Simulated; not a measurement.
# NNd8O4Al, PBE: a self-consistent calculation at fixed positions

Program: an electronic-structure code (development build), plane waves with its own PAW datasets. The system is an isolated atom, molecule or cluster in a periodic box.

## Input

Lengths are in Å, energies in eV and positions fractional. Keys for the starting density, mixing and convergence are left out.

```yaml
crystal:
  lattice:
    - [18.224351, 0.0, 0.0]
    - [0.0, 17.227886, 0.0]
    - [0.0, 0.0, 15.895456]
  atoms:
    - { symbol: "N", position: [0.462987265, 0.510431708, 0.50597903] }
    - { symbol: Nd, position: [0.362127654, 0.590405534, 0.536389623] }
    - { symbol: Nd, position: [0.5438592, 0.572966156, 0.625632819] }
    - { symbol: Nd, position: [0.422361675, 0.40071837, 0.607685226] }
    - { symbol: O, position: [0.44534318, 0.641774008, 0.651174617] }
    - { symbol: O, position: [0.327370472, 0.475214083, 0.636543374] }
    - { symbol: Nd, position: [0.520370498, 0.607104277, 0.40288436] }
    - { symbol: O, position: [0.42952043, 0.678153294, 0.429490154] }
    - { symbol: Nd, position: [0.404209032, 0.438005811, 0.38859293] }
    - { symbol: O, position: [0.304248884, 0.511015453, 0.412155496] }
    - { symbol: Nd, position: [0.695751116, 0.452715467, 0.588495258] }
    - { symbol: Nd, position: [0.677663909, 0.490964083, 0.36617994] }
    - { symbol: Al, position: [0.554531347, 0.440975436, 0.484728043] }
    - { symbol: Nd, position: [0.559746523, 0.321846706, 0.348825383] }
kpoints:
  mp_grid: { grid: [1, 1, 1], shift: [0.0, 0.0, 0.0] }
magnetization:
  spin_polarized: false
scf:
  occupations: { method: gaussian, width: 0.1022 }
  lower_state_search: "off"
hamiltonian:
  pseudopotentials: { kind: paw }
  xc: pbe
basis:
  ecutwfc: 420
```

## Result

- Free energy: -61820.1421 eV per cell, -4415.7244 eV per atom (its zero depends on the PAW datasets)
- Energy extrapolated to zero smearing: -61819.5888 eV per cell
- Valence electrons: 144
- k-points at the start of the run: 1
- Spin: not polarised

Electrons near each atom are the smooth valence density's integral over a sphere (radii in Å: N 1.02, Nd 1.40, O 0.95, Al 1.40). The spheres may overlap, only waves up to 11 Å⁻¹ are summed, and the values aren't ionic charges.

| Atom | Electrons |
|---|---|
| N 1 | 4.80 |
| Nd 2 | 11.43 |
| Nd 3 | 11.61 |
| Nd 4 | 11.60 |
| O 5 | 5.50 |
| O 6 | 5.48 |
| Nd 7 | 11.68 |
| O 8 | 5.53 |
| Nd 9 | 11.61 |
| O 10 | 5.47 |
| Nd 11 | 11.51 |
| Nd 12 | 11.52 |
| Al 13 | 2.22 |
| Nd 14 | 11.52 |

Long-wave Fourier components of the smooth valence density, as its integral over the cell times exp(-iG·r), in electrons:

| h k l | d, Å | Re | Im |
|---|---|---|---|
| 1 0 0 | 18.224 | -105 | -5.07 |
| 0 1 0 | 17.228 | -116 | 0.79 |
| 0 0 1 | 15.896 | -109 | -5.63 |
| 1 1 0 | 12.519 | 90.8 | 0.45 |
| 1 -1 0 | 12.519 | 72.8 | 7.05 |
| 1 0 1 | 11.979 | 86.8 | 12.0 |
| 1 0 -1 | 11.979 | 71.5 | 2.25 |
| 0 1 1 | 11.682 | 80.6 | -3.11 |
| 0 1 -1 | 11.682 | 97.2 | -4.65 |
| 1 1 1 | 9.835 | -66.5 | -2.76 |
| 1 1 -1 | 9.835 | -73.1 | 2.56 |
| 1 -1 1 | 9.835 | -68.3 | -8.17 |
| 1 -1 -1 | 9.835 | -41.7 | -12.6 |
| 2 0 0 | 9.112 | 31.0 | 15.8 |

This state isn't known to be the ground state.
